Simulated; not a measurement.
# Ca2O2Pt, PBEsol: a self-consistent calculation at fixed positions

Program: an electronic-structure code (development build), plane waves with its own PAW datasets. The cell is a known structure type with other elements put in, then strained and with its atoms displaced. It was generated, and needn't be a real material.

## Input

Lengths are in Å, energies in eV and positions fractional. Keys for the starting density, mixing and convergence are left out.

```yaml
crystal:
  lattice:
    - [0.005148, 3.27131, -0.022856]
    - [4.868022, 0.007567, -0.047154]
    - [2.485889, 1.67457, -5.036045]
  atoms:
    - { symbol: Ca, position: [0.296351, 0.344724, 0.372463] }
    - { symbol: Ca, position: [0.658332, 0.689817, 0.637654] }
    - { symbol: O, position: [0.363739, 0.837113, 0.304996] }
    - { symbol: O, position: [0.624145, 0.145997, 0.726383] }
    - { symbol: Pt, position: [0.972517, 0.010095, 0.996549] }
kpoints:
  mp_grid: { grid: [6, 4, 4], shift: [0.5, 0.0, 0.5] }
magnetization:
  spin_polarized: false
scf:
  occupations: { method: fermi_dirac }
  lower_state_search: "off"
hamiltonian:
  pseudopotentials: { kind: paw }
  xc: pbesol
basis:
  ecutwfc: 420
```

## Result

- Free energy: -17094.6552 eV per cell, -3418.9310 eV per atom (its zero depends on the PAW datasets)
- Energy extrapolated to zero smearing: -17094.5918 eV per cell
- Valence electrons: 50
- k-points at the start of the run: 48
- Spin: not polarised

Electrons near each atom are the smooth valence density's integral over a sphere (radii in Å: Ca 1.40, O 0.95, Pt 1.40). The spheres may overlap, only waves up to 11 Å⁻¹ are summed, and the values aren't ionic charges.

| Atom | Electrons |
|---|---|
| Ca 1 | 8.64 |
| Ca 2 | 8.63 |
| O 3 | 5.63 |
| O 4 | 5.63 |
| Pt 5 | 16.98 |

Long-wave Fourier components of the smooth valence density, as its integral over the cell times exp(-iG·r), in electrons:

| h k l | d, Å | Re | Im |
|---|---|---|---|
| 0 0 1 | 5.000 | 1.83 | 0.89 |
| 0 1 1 | 4.410 | 16.1 | -0.23 |
| 0 1 0 | 4.343 | 13.0 | 0.19 |
| 1 0 1 | 3.122 | 1.77 | 1.99 |
| 1 0 0 | 3.096 | 0.16 | 0.98 |
| 0 1 2 | 2.776 | 12.0 | -0.79 |
| 0 1 -1 | 2.725 | 12.0 | -2.79 |
| 1 1 1 | 2.719 | 11.7 | 1.34 |
| 1 -1 0 | 2.711 | 11.3 | 4.97 |
| 0 0 2 | 2.500 | 1.45 | 1.78 |
| 0 2 1 | 2.434 | 24.6 | -3.06 |
| 1 1 2 | 2.411 | 3.75 | 1.29 |
| 1 -1 1 | 2.384 | 5.40 | 0.56 |
| 1 -1 -1 | 2.383 | 2.79 | 0.01 |

This state isn't known to be the ground state.
